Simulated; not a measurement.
# HgMo, a composed functional: a self-consistent calculation at fixed positions

Program: an electronic-structure code (development build), plane waves with its own PAW datasets. The cell is a known structure type with other elements put in, then strained and with its atoms displaced. It was generated, and needn't be a real material.

## Input

Lengths are in Å, energies in eV and positions fractional. Keys for the starting density, mixing and convergence are left out.

```yaml
crystal:
  lattice:
    - [-0.061654, 2.84229, 2.918896]
    - [3.017092, -0.07113, 2.928372]
    - [2.931313, 2.765987, 0.014649]
  atoms:
    - { symbol: Hg, position: [0.982165, 0.01736, 0.99406], spin: 0.0 }
    - { symbol: Mo, position: [0.482872, 0.512128, 0.522389], spin: 2.0 }
kpoints:
  mp_grid: { grid: [5, 5, 5], shift: [0, 0, 0] }
magnetization:
  spin_polarized: true
scf:
  occupations: { method: fermi_dirac }
hamiltonian:
  pseudopotentials: { kind: paw }
  xc:
    exchange: pbe
    correlation: pbe
    exx: [{ coeff: 0.377, omega: 0.456 }, { coeff: 0.092 }]
basis:
  ecutwfc: 420
```

## Result

- Free energy: -18773.5147 eV per cell, -9386.7573 eV per atom (its zero depends on the PAW datasets)
- Energy extrapolated to zero smearing: -18773.5019 eV per cell
- Valence electrons: 34
- k-points at the start of the run: 63
- Spin: collinear
- Total spin moment of the cell: about 4.2 μB

Electrons near each atom are the smooth valence density's integral over a sphere (radii in Å: Hg 1.40, Mo 1.40). The spheres may overlap, only waves up to 11 Å⁻¹ are summed, and the values aren't ionic charges. The spin moments are the program's own, from other spheres that don't overlap.

| Atom | Electrons | Spin moment, μB |
|---|---|---|
| Hg 1 | 18.69 | 0.07 |
| Mo 2 | 12.29 | 3.19 |

Long-wave Fourier components of the smooth valence density, as its integral over the cell times exp(-iG·r), in electrons:

| h k l | d, Å | Re | Im |
|---|---|---|---|
| 0 1 0 | 3.432 | 5.05 | -0.85 |
| 1 0 0 | 3.418 | 5.06 | 0.61 |
| 1 1 1 | 3.323 | 5.07 | 1.48 |
| 0 0 1 | 3.301 | 5.09 | 1.70 |
| 0 1 1 | 3.002 | 20.0 | -2.55 |
| 1 1 0 | 2.916 | 19.6 | 0.27 |
| 1 0 1 | 2.837 | 19.0 | 1.53 |
| 1 -1 0 | 2.116 | 13.1 | 2.76 |
| 1 2 1 | 2.100 | 13.1 | -1.48 |
| 1 0 -1 | 2.083 | 12.9 | 1.80 |
| 2 1 1 | 2.036 | 12.5 | 1.21 |
| 0 1 -1 | 2.031 | 12.5 | -0.87 |
| 1 1 2 | 2.012 | 12.2 | -0.51 |
| 0 2 1 | 1.826 | 2.94 | -0.13 |

This state isn't known to be the ground state.
